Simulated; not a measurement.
# V4O10Na2, r2SCAN: a self-consistent calculation at fixed positions

Program: an electronic-structure code (development build), plane waves with its own PAW datasets. The cell matches entry 2007864 of the Crystallography Open Database, at 1.000 times its volume per atom.

## Input

Lengths are in Å, energies in eV and positions fractional. Keys for the starting density, mixing and convergence are left out.

```yaml
crystal:
  lattice:
    - [11.311, 0.0, 0.0]
    - [0.0, 3.61, 0.0]
    - [0.0, 0.0, 4.8]
  atoms:
    - { symbol: V, position: [0.09788, 0.75, 0.60781] }
    - { symbol: V, position: [0.40212, 0.75, 0.60781] }
    - { symbol: V, position: [0.59788, 0.25, 0.39219] }
    - { symbol: V, position: [0.90212, 0.25, 0.39219] }
    - { symbol: O, position: [0.25, 0.75, 0.4805] }
    - { symbol: O, position: [0.75, 0.25, 0.5195] }
    - { symbol: O, position: [0.11452, 0.75, 0.94197] }
    - { symbol: O, position: [0.38548, 0.75, 0.94197] }
    - { symbol: O, position: [0.61452, 0.25, 0.05803] }
    - { symbol: O, position: [0.88548, 0.25, 0.05803] }
    - { symbol: O, position: [0.07302, 0.25, 0.48769] }
    - { symbol: O, position: [0.42698, 0.25, 0.48769] }
    - { symbol: O, position: [0.57302, 0.75, 0.51231] }
    - { symbol: O, position: [0.92698, 0.75, 0.51231] }
    - { symbol: Na, position: [0.25, 0.25, 0.1408] }
    - { symbol: Na, position: [0.75, 0.75, 0.8592] }
kpoints:
  mp_grid: { grid: [2, 5, 4], shift: [0.5, 0.0, 0.5] }
magnetization:
  spin_polarized: false
scf:
  occupations: { method: fermi_dirac }
  lower_state_search: "off"
hamiltonian:
  pseudopotentials: { kind: paw }
  xc: r2scan
basis:
  ecutwfc: 500
```

## Result

- Free energy: -20346.0327 eV per cell, -1271.6270 eV per atom (its zero depends on the PAW datasets)
- Energy extrapolated to zero smearing: -20345.9603 eV per cell
- Valence electrons: 130
- k-points at the start of the run: 6
- Spin: not polarised

Electrons near each atom are the smooth valence density's integral over a sphere (radii in Å: V 1.40, O 0.95, Na 1.40). The spheres may overlap, only waves up to 11 Å⁻¹ are summed, and the values aren't ionic charges.

| Atom | Electrons |
|---|---|
| V 1 | 14.06 |
| V 2 | 14.06 |
| V 3 | 14.06 |
| V 4 | 14.06 |
| O 5 | 5.78 |
| O 6 | 5.78 |
| O 7 | 5.73 |
| O 8 | 5.73 |
| O 9 | 5.73 |
| O 10 | 5.73 |
| O 11 | 5.80 |
| O 12 | 5.80 |
| O 13 | 5.80 |
| O 14 | 5.80 |
| Na 15 | 8.28 |
| Na 16 | 8.28 |

Long-wave Fourier components of the smooth valence density, as its integral over the cell times exp(-iG·r), in electrons:

| h k l | d, Å | Re | Im |
|---|---|---|---|
| 2 0 0 | 5.655 | 4.03 | 0.00 |
| 0 0 1 | 4.800 | -34.8 | 0.00 |
| 1 0 1 | 4.419 | 5.83 | 0.00 |
| 1 0 -1 | 4.419 | -5.83 | 0.00 |
| 2 0 1 | 3.660 | -18.2 | 0.00 |
| 2 0 -1 | 3.660 | -18.2 | 0.00 |
| 1 1 0 | 3.439 | 20.4 | 0.00 |
| 1 -1 0 | 3.439 | -20.4 | 0.00 |
| 3 0 1 | 2.965 | 35.0 | 0.00 |
| 3 0 -1 | 2.965 | -35.0 | 0.00 |
| 0 1 1 | 2.885 | -36.8 | 0.00 |
| 0 1 -1 | 2.885 | 36.8 | 0.00 |
| 4 0 0 | 2.828 | -23.6 | 0.00 |
| 1 1 1 | 2.796 | -12.5 | 0.00 |

This state isn't known to be the ground state.
